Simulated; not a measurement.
# Fe4Sn4Er4, r2SCAN: a self-consistent calculation at fixed positions

Program: an electronic-structure code (development build), plane waves with its own PAW datasets. The cell is a known structure type with other elements put in, then strained and with its atoms displaced. It was generated, and needn't be a real material.

## Input

Lengths are in Å, energies in eV and positions fractional. Keys for the starting density, mixing and convergence are left out.

```yaml
crystal:
  lattice:
    - [7.260594, 0.015765, 0.005242]
    - [0.009214, 4.19527, -0.118388]
    - [0.006077, -0.234832, 8.313127]
  atoms:
    - { symbol: Fe, position: [0.151361, 0.209789, 0.060032] }
    - { symbol: Fe, position: [0.365073, 0.730148, 0.559826] }
    - { symbol: Fe, position: [0.623766, 0.309886, 0.456204] }
    - { symbol: Fe, position: [0.832285, 0.763125, 0.948621] }
    - { symbol: Sn, position: [0.295541, 0.229456, 0.389998] }
    - { symbol: Sn, position: [0.204043, 0.76834, 0.879624] }
    - { symbol: Sn, position: [0.770092, 0.248702, 0.110681] }
    - { symbol: Sn, position: [0.711043, 0.761385, 0.622487] }
    - { symbol: Er, position: [0.051319, 0.226763, 0.685175] }
    - { symbol: Er, position: [0.462728, 0.712446, 0.16381] }
    - { symbol: Er, position: [0.533443, 0.333266, 0.835221] }
    - { symbol: Er, position: [0.977268, 0.747368, 0.29012] }
kpoints:
  mp_grid: { grid: [3, 4, 2], shift: [0.5, 0.5, 0.5] }
magnetization:
  spin_polarized: false
scf:
  occupations: { method: fermi_dirac }
hamiltonian:
  pseudopotentials: { kind: paw }
  xc: r2scan
basis:
  ecutwfc: 500
```

## Result

- Free energy: -90482.0794 eV per cell, -7540.1733 eV per atom (its zero depends on the PAW datasets)
- Energy extrapolated to zero smearing: -90481.1454 eV per cell
- Valence electrons: 208
- k-points at the start of the run: 12
- Spin: not polarised

Electrons near each atom are the smooth valence density's integral over a sphere (radii in Å: Fe 1.40, Sn 1.40, Er 1.40). The spheres may overlap, only waves up to 11 Å⁻¹ are summed, and the values aren't ionic charges.

| Atom | Electrons |
|---|---|
| Fe 1 | 15.61 |
| Fe 2 | 15.62 |
| Fe 3 | 15.65 |
| Fe 4 | 15.64 |
| Sn 5 | 12.58 |
| Sn 6 | 12.62 |
| Sn 7 | 12.60 |
| Sn 8 | 12.55 |
| Er 9 | 20.00 |
| Er 10 | 20.03 |
| Er 11 | 20.05 |
| Er 12 | 19.97 |

Long-wave Fourier components of the smooth valence density, as its integral over the cell times exp(-iG·r), in electrons:

| h k l | d, Å | Re | Im |
|---|---|---|---|
| 0 0 1 | 8.303 | 7.70 | 1.06 |
| 1 0 0 | 7.261 | -6.21 | -3.33 |
| 1 0 1 | 5.470 | 10.0 | 2.15 |
| 1 0 -1 | 5.461 | 11.1 | 5.89 |
| 0 1 0 | 4.190 | -9.28 | 3.22 |
| 0 0 2 | 4.152 | 2.99 | -7.62 |
| 0 1 -1 | 3.829 | -12.2 | 4.68 |
| 0 1 1 | 3.659 | 16.9 | 2.46 |
| 1 1 0 | 3.636 | 16.3 | -6.61 |
| 2 0 0 | 3.630 | 12.1 | -7.85 |
| 1 -1 0 | 3.622 | 24.0 | -7.17 |
| 1 0 2 | 3.607 | -12.7 | 0.81 |
| 1 0 -2 | 3.602 | -13.8 | 5.78 |
| 1 1 -1 | 3.391 | -5.46 | -2.26 |

This state isn't known to be the ground state.
